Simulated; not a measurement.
# Cu2ZnSnS4, r2SCAN +U: a self-consistent calculation at fixed positions

Program: an electronic-structure code (development build), plane waves with its own PAW datasets. The cell matches entry 4328658 of the Crystallography Open Database, at 1.034 times its volume per atom.

## Input

Lengths are in Å, energies in eV and positions fractional. Keys for the starting density, mixing and convergence are left out.

```yaml
crystal:
  lattice:
    - [-2.747904, 2.747904, 5.48630144]
    - [2.747904, -2.747904, 5.48630144]
    - [2.747904, 2.747904, -5.48630144]
  atoms:
    - { symbol: Cu, position: [0.0, 0.0, 0.0] }
    - { symbol: Cu, position: [0.75, 0.25, 0.5] }
    - { symbol: Zn, position: [0.25, 0.75, 0.5] }
    - { symbol: Sn, position: [0.5, 0.5, 0.0] }
    - { symbol: S, position: [0.37161, 0.88441, 0.9996] }
    - { symbol: S, position: [0.11559, 0.11519, 0.4872] }
    - { symbol: S, position: [0.88481, 0.37201, 0.0004] }
    - { symbol: S, position: [0.62799, 0.62839, 0.5128] }
kpoints:
  mp_grid: { grid: [4, 4, 5], shift: [0.5, 0.5, 0.0] }
magnetization:
  spin_polarized: true
scf:
  occupations: { method: fermi_dirac, width: 0.0138 }
hamiltonian:
  pseudopotentials: { kind: paw }
  xc: r2scan
  hubbard:
    projectors: all-electron-ortho-atomic
    sites: [{ species: Cu, l: d, u_eff: 6.95 }]
basis:
  ecutwfc: 500
```

## Result

- Free energy: -26253.6550 eV per cell, -3281.7069 eV per atom (its zero depends on the PAW datasets)
- Energy extrapolated to zero smearing: -26253.6550 eV per cell
- Valence electrons: 88
- k-points at the start of the run: 40
- Spin: collinear, with every site's spin moment under 0.01 μB

Electrons near each atom are the smooth valence density's integral over a sphere (radii in Å: Cu 1.40, Zn 1.40, Sn 1.40, S 1.32). The spheres may overlap, only waves up to 11 Å⁻¹ are summed, and the values aren't ionic charges.

| Atom | Electrons |
|---|---|
| Cu 1 | 18.65 |
| Cu 2 | 18.66 |
| Zn 3 | 11.39 |
| Sn 4 | 12.30 |
| S 5 | 5.42 |
| S 6 | 5.42 |
| S 7 | 5.42 |
| S 8 | 5.42 |

Long-wave Fourier components of the smooth valence density, as its integral over the cell times exp(-iG·r), in electrons:

| h k l | d, Å | Re | Im |
|---|---|---|---|
| 1 1 -1 | 5.486 | 0.14 | 0.00 |
| 0 1 0 | 4.914 | 6.65 | -6.82 |
| 0 1 -1 | 4.914 | 6.65 | 6.82 |
| 1 0 0 | 4.914 | 6.65 | 6.82 |
| 1 0 -1 | 4.914 | 6.65 | -6.82 |
| 0 0 1 | 3.886 | 0.18 | 0.00 |
| 1 -1 0 | 3.886 | 0.17 | 0.00 |
| 0 2 -1 | 3.171 | 47.1 | 11.5 |
| 1 1 0 | 3.171 | 47.1 | -11.5 |
| 2 0 -1 | 3.171 | 47.1 | 11.5 |
| 1 1 -2 | 3.171 | 47.1 | -11.5 |
| 1 2 -1 | 3.045 | 6.35 | 6.31 |
| 1 2 -2 | 3.045 | 6.35 | -6.31 |
| 2 1 -2 | 3.045 | 6.35 | 6.31 |

This state isn't known to be the ground state.
